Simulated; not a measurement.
# SnAl2Si2Mg4Na4As4, a composed functional: a self-consistent calculation at fixed positions

Program: an electronic-structure code (development build), plane waves with its own PAW datasets. The cell is a stack of two films. It was generated, and needn't be a real material.

## Input

Lengths are in Å, energies in eV and positions fractional. Keys for the starting density, mixing and convergence are left out.

```yaml
crystal:
  lattice:
    - [4.26295, -0.018581, 0.011334]
    - [-0.031032, 7.036967, -0.048106]
    - [0.035734, -0.09081, 13.404909]
  atoms:
    - { symbol: Sn, position: [0.39154, 0.749025, 0.22464] }
    - { symbol: Al, position: [0.295283, 0.39554, 0.035348] }
    - { symbol: Al, position: [0.832098, 0.13733, 0.129206] }
    - { symbol: Si, position: [0.411862, 0.005306, 0.057656] }
    - { symbol: Si, position: [0.887783, 0.475296, 0.140229] }
    - { symbol: Mg, position: [0.510399, 0.143458, 0.537559] }
    - { symbol: Mg, position: [0.602811, 0.113614, 0.906339] }
    - { symbol: Mg, position: [0.121413, 0.153034, 0.383218] }
    - { symbol: Mg, position: [0.009034, 0.152199, 0.737131] }
    - { symbol: Na, position: [0.549244, 0.756772, 0.388888] }
    - { symbol: Na, position: [0.585837, 0.810792, 0.700951] }
    - { symbol: Na, position: [0.119122, 0.429986, 0.551839] }
    - { symbol: Na, position: [0.089057, 0.469065, 0.888759] }
    - { symbol: As, position: [0.624812, 0.356226, 0.396058] }
    - { symbol: As, position: [0.56474, 0.329784, 0.72797] }
    - { symbol: As, position: [0.061343, 0.906256, 0.540844] }
    - { symbol: As, position: [0.083668, 0.921935, 0.88236] }
kpoints:
  mp_grid: { grid: [4, 3, 2], shift: [0.5, 0.5, 0.5] }
magnetization:
  spin_polarized: false
scf:
  occupations: { method: cold, width: 0.2732 }
  lower_state_search: "off"
hamiltonian:
  pseudopotentials: { kind: paw }
  xc: { exchange: { b88: 0.29, rpbe: 0.71 }, correlation: lyp }
basis:
  ecutwfc: 420
```

## Result

- Free energy: -41514.2624 eV per cell, -2442.0154 eV per atom (its zero depends on the PAW datasets)
- Energy extrapolated to zero smearing: -41514.2815 eV per cell
- Valence electrons: 164
- k-points at the start of the run: 12
- Spin: not polarised

Electrons near each atom are the smooth valence density's integral over a sphere (radii in Å: Sn 1.40, Al 1.40, Si 1.40, Mg 1.40, Na 1.40, As 1.40). The spheres may overlap, only waves up to 11 Å⁻¹ are summed, and the values aren't ionic charges.

| Atom | Electrons |
|---|---|
| Sn 1 | 12.17 |
| Al 2 | 2.14 |
| Al 3 | 2.18 |
| Si 4 | 3.39 |
| Si 5 | 3.25 |
| Mg 6 | 9.17 |
| Mg 7 | 9.28 |
| Mg 8 | 9.03 |
| Mg 9 | 9.25 |
| Na 10 | 8.54 |
| Na 11 | 8.23 |
| Na 12 | 8.31 |
| Na 13 | 8.44 |
| As 14 | 14.19 |
| As 15 | 14.23 |
| As 16 | 14.11 |
| As 17 | 14.14 |

Long-wave Fourier components of the smooth valence density, as its integral over the cell times exp(-iG·r), in electrons:

| h k l | d, Å | Re | Im |
|---|---|---|---|
| 0 0 1 | 13.404 | -24.8 | 21.1 |
| 0 1 0 | 7.036 | 19.0 | -17.4 |
| 0 0 2 | 6.702 | 1.91 | 22.7 |
| 0 1 -1 | 6.265 | -15.2 | -3.96 |
| 0 1 1 | 6.196 | 18.0 | 20.6 |
| 0 1 -2 | 4.886 | -0.28 | -8.86 |
| 0 1 2 | 4.820 | 18.5 | -2.38 |
| 0 0 3 | 4.468 | -11.8 | 0.50 |
| 1 0 0 | 4.263 | -8.50 | -7.17 |
| 1 0 1 | 4.069 | 4.30 | 11.3 |
| 1 0 -1 | 4.056 | 11.4 | -16.3 |
| 0 1 -3 | 3.795 | 16.3 | -21.4 |
| 0 1 3 | 3.749 | -33.2 | 5.62 |
| 1 -1 0 | 3.660 | -1.71 | -8.18 |

This state isn't known to be the ground state.
